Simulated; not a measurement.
# CsHg, HSE06: a self-consistent calculation at fixed positions

Program: an electronic-structure code (development build), plane waves with its own PAW datasets. The cell is a known structure type with other elements put in, then strained and with its atoms displaced. It was generated, and needn't be a real material.

## Input

Lengths are in Å, energies in eV and positions fractional. Keys for the starting density, mixing and convergence are left out.

```yaml
crystal:
  lattice:
    - [0.019389, 3.506068, 3.477607]
    - [3.391249, 0.117551, 3.379445]
    - [3.470059, 3.486715, 0.038742]
  atoms:
    - { symbol: Cs, position: [0.249119, 0.260995, 0.226683] }
    - { symbol: Hg, position: [0.011272, 0.004393, 0.99002] }
kpoints:
  mp_grid: { grid: [3, 3, 3], shift: [0, 0, 0] }
magnetization:
  spin_polarized: false
scf:
  occupations: { method: fermi_dirac }
hamiltonian:
  pseudopotentials: { kind: paw }
  xc: hse06
basis:
  ecutwfc: 420
```

## Result

The hybrid ran on the mesh above. Its free energy and density were then corrected to a 5×5×5 mesh, by adding the change that a PBE run showed between the two meshes.

- Free energy: -19490.4812 eV per cell, -9745.2406 eV per atom (its zero depends on the PAW datasets)
- Valence electrons: 29
- k-points at the start of the run: 14
- Spin: not polarised

Electrons near each atom are the smooth valence density's integral over a sphere (radii in Å: Cs 1.40, Hg 1.40). The spheres may overlap, only waves up to 11 Å⁻¹ are summed, and the values aren't ionic charges.

| Atom | Electrons |
|---|---|
| Cs 1 | 6.80 |
| Hg 2 | 18.73 |

Long-wave Fourier components of the smooth valence density, as its integral over the cell times exp(-iG·r), in electrons:

| h k l | d, Å | Re | Im |
|---|---|---|---|
| 1 1 1 | 4.018 | 14.9 | 4.07 |
| 1 0 0 | 3.989 | 15.2 | -5.66 |
| 0 0 1 | 3.958 | 15.8 | -3.54 |
| 0 1 0 | 3.839 | 14.6 | -4.78 |
| 1 0 1 | 3.434 | 10.1 | -0.69 |
| 0 1 1 | 3.420 | 10.0 | 0.20 |
| 1 1 0 | 3.407 | 9.95 | -1.11 |
| 2 1 1 | 2.469 | 12.1 | -0.94 |
| 1 1 2 | 2.459 | 12.0 | 0.69 |
| 1 0 -1 | 2.436 | 11.8 | -1.60 |
| 1 2 1 | 2.392 | 11.6 | -0.60 |
| 1 -1 0 | 2.389 | 11.5 | -0.32 |
| 0 1 -1 | 2.371 | 11.3 | -1.22 |
| 2 1 2 | 2.106 | 8.61 | -1.21 |

This state isn't known to be the ground state.
